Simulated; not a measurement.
# Br2H6Ba4, r2SCAN: a self-consistent calculation at fixed positions

Program: an electronic-structure code (development build), plane waves with its own PAW datasets. The cell is a slab in vacuum. It was generated, and needn't be a real material.

## Input

Lengths are in Å, energies in eV and positions fractional. Keys for the starting density, mixing and convergence are left out.

```yaml
crystal:
  lattice:
    - [7.499079, 0.0, 0.0]
    - [0.140649, -4.404947, 0.0]
    - [0.0, 0.0, 19.49031]
  atoms:
    - { symbol: Br, position: [0.502781, 0.571095, 0.162257] }
    - { symbol: Br, position: [0.505768, 0.049109, 0.354989] }
    - { symbol: H, position: [0.144842, 0.07369, 0.094072] }
    - { symbol: H, position: [0.146896, 0.547057, 0.290776] }
    - { symbol: H, position: [0.856284, 0.568927, 0.031665] }
    - { symbol: H, position: [0.853546, 0.073568, 0.224182] }
    - { symbol: H, position: [0.003091, 0.576936, 0.161038] }
    - { symbol: H, position: [0.006407, 0.039233, 0.356845] }
    - { symbol: Ba, position: [0.799725, 0.075046, 0.09622] }
    - { symbol: Ba, position: [0.794628, 0.559182, 0.291319] }
    - { symbol: Ba, position: [0.202844, 0.572873, 0.032446] }
    - { symbol: Ba, position: [0.19695, 0.046453, 0.226951] }
kpoints:
  mp_grid: { grid: [3, 4, 1], shift: [0.5, 0.0, 0.0] }
magnetization:
  spin_polarized: false
scf:
  occupations: { method: gaussian, width: 0.0343 }
  lower_state_search: "off"
hamiltonian:
  pseudopotentials: { kind: paw }
  xc: r2scan
basis:
  ecutwfc: 500
```

## Result

- Free energy: -29548.3824 eV per cell, -2462.3652 eV per atom (its zero depends on the PAW datasets)
- Energy extrapolated to zero smearing: -29548.3792 eV per cell
- Valence electrons: 60
- k-points at the start of the run: 7
- Spin: not polarised

Electrons near each atom are the smooth valence density's integral over a sphere (radii in Å: Br 1.40, H 0.66, Ba 1.40). The spheres may overlap, only waves up to 11 Å⁻¹ are summed, and the values aren't ionic charges.

| Atom | Electrons |
|---|---|
| Br 1 | 6.14 |
| Br 2 | 6.08 |
| H 3 | 0.66 |
| H 4 | 0.62 |
| H 5 | 0.64 |
| H 6 | 0.66 |
| H 7 | 0.60 |
| H 8 | 0.54 |
| Ba 9 | 7.36 |
| Ba 10 | 7.33 |
| Ba 11 | 7.33 |
| Ba 12 | 7.36 |

Long-wave Fourier components of the smooth valence density, as the integral over the cell of the density times exp(-iG·r), in electrons:

| h k l | d, Å | Re | Im |
|---|---|---|---|
| 0 0 1 | 19.490 | 17.0 | -42.2 |
| 0 0 2 | 9.745 | -10.7 | -10.4 |
| 1 0 0 | 7.495 | 1.98 | 0.42 |
| 1 0 1 | 6.996 | 8.15 | -3.55 |
| 1 0 -1 | 6.996 | 3.20 | -3.53 |
| 0 0 3 | 6.497 | 6.80 | -2.91 |
| 1 0 2 | 5.941 | 0.14 | -6.87 |
| 1 0 -2 | 5.941 | 3.23 | 0.97 |
| 1 0 3 | 4.909 | 5.00 | 2.49 |
| 1 0 -3 | 4.909 | -0.78 | -1.69 |
| 0 0 4 | 4.873 | 0.30 | -10.5 |
| 0 1 0 | 4.405 | 0.43 | 1.00 |
| 0 1 1 | 4.297 | -4.61 | -0.55 |
| 0 1 -1 | 4.297 | -4.38 | 4.17 |

This state isn't known to be the ground state.
